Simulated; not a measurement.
# GdPbAu, PBEsol: a self-consistent calculation at fixed positions

Program: an electronic-structure code (development build), plane waves with its own PAW datasets. The cell matches entry 1510160 of the Crystallography Open Database, at 1.024 times its volume per atom.

## Input

Lengths are in Å, energies in eV and positions fractional. Keys for the starting density, mixing and convergence are left out.

```yaml
crystal:
  lattice:
    - [0.0, 3.414345, 3.414345]
    - [3.414345, 0.0, 3.414345]
    - [3.414345, 3.414345, 0.0]
  atoms:
    - { symbol: Gd, position: [0.5, 0.5, 0.5] }
    - { symbol: Pb, position: [0.0, 0.0, 0.0] }
    - { symbol: Au, position: [0.25, 0.25, 0.25] }
kpoints:
  mp_grid: { grid: [5, 5, 5], shift: [0.0, 0.0, 0.0] }
magnetization:
  spin_polarized: false
scf:
  occupations: { method: fermi_dirac }
  lower_state_search: "off"
hamiltonian:
  pseudopotentials: { kind: paw }
  xc: pbesol
basis:
  ecutwfc: 420
```

## Result

- Free energy: -33985.0194 eV per cell, -11328.3398 eV per atom (its zero depends on the PAW datasets)
- Energy extrapolated to zero smearing: -33984.5736 eV per cell
- Valence electrons: 51
- k-points at the start of the run: 10
- Spin: not polarised

Electrons near each atom are the smooth valence density's integral over a sphere (radii in Å: Gd 1.40, Pb 1.40, Au 1.40). The spheres may overlap, only waves up to 11 Å⁻¹ are summed, and the values aren't ionic charges.

| Atom | Electrons |
|---|---|
| Gd 1 | 15.85 |
| Pb 2 | 12.12 |
| Au 3 | 17.97 |

Long-wave Fourier components of the smooth valence density, as the integral over the cell of the density times exp(-iG·r), in electrons:

| h k l | d, Å | Re | Im |
|---|---|---|---|
| 0 0 1 | 3.942 | -3.26 | -14.2 |
| 0 1 0 | 3.942 | -3.26 | -14.2 |
| 1 0 0 | 3.942 | -3.26 | -14.2 |
| 1 1 1 | 3.942 | -3.26 | 14.2 |
| 0 1 1 | 3.414 | 7.12 | 0.00 |
| 1 0 1 | 3.414 | 7.12 | 0.00 |
| 1 1 0 | 3.414 | 7.12 | 0.00 |
| 0 1 -1 | 2.414 | 23.4 | 0.00 |
| 1 0 -1 | 2.414 | 23.4 | 0.00 |
| 1 1 2 | 2.414 | 23.4 | 0.00 |
| 1 2 1 | 2.414 | 23.4 | 0.00 |
| 1 -1 0 | 2.414 | 23.4 | 0.00 |
| 2 1 1 | 2.414 | 23.4 | 0.00 |
| 0 1 2 | 2.059 | -2.49 | 7.27 |

This state isn't known to be the ground state. Spin polarisation was switched off, and a magnetic state may lie much lower.
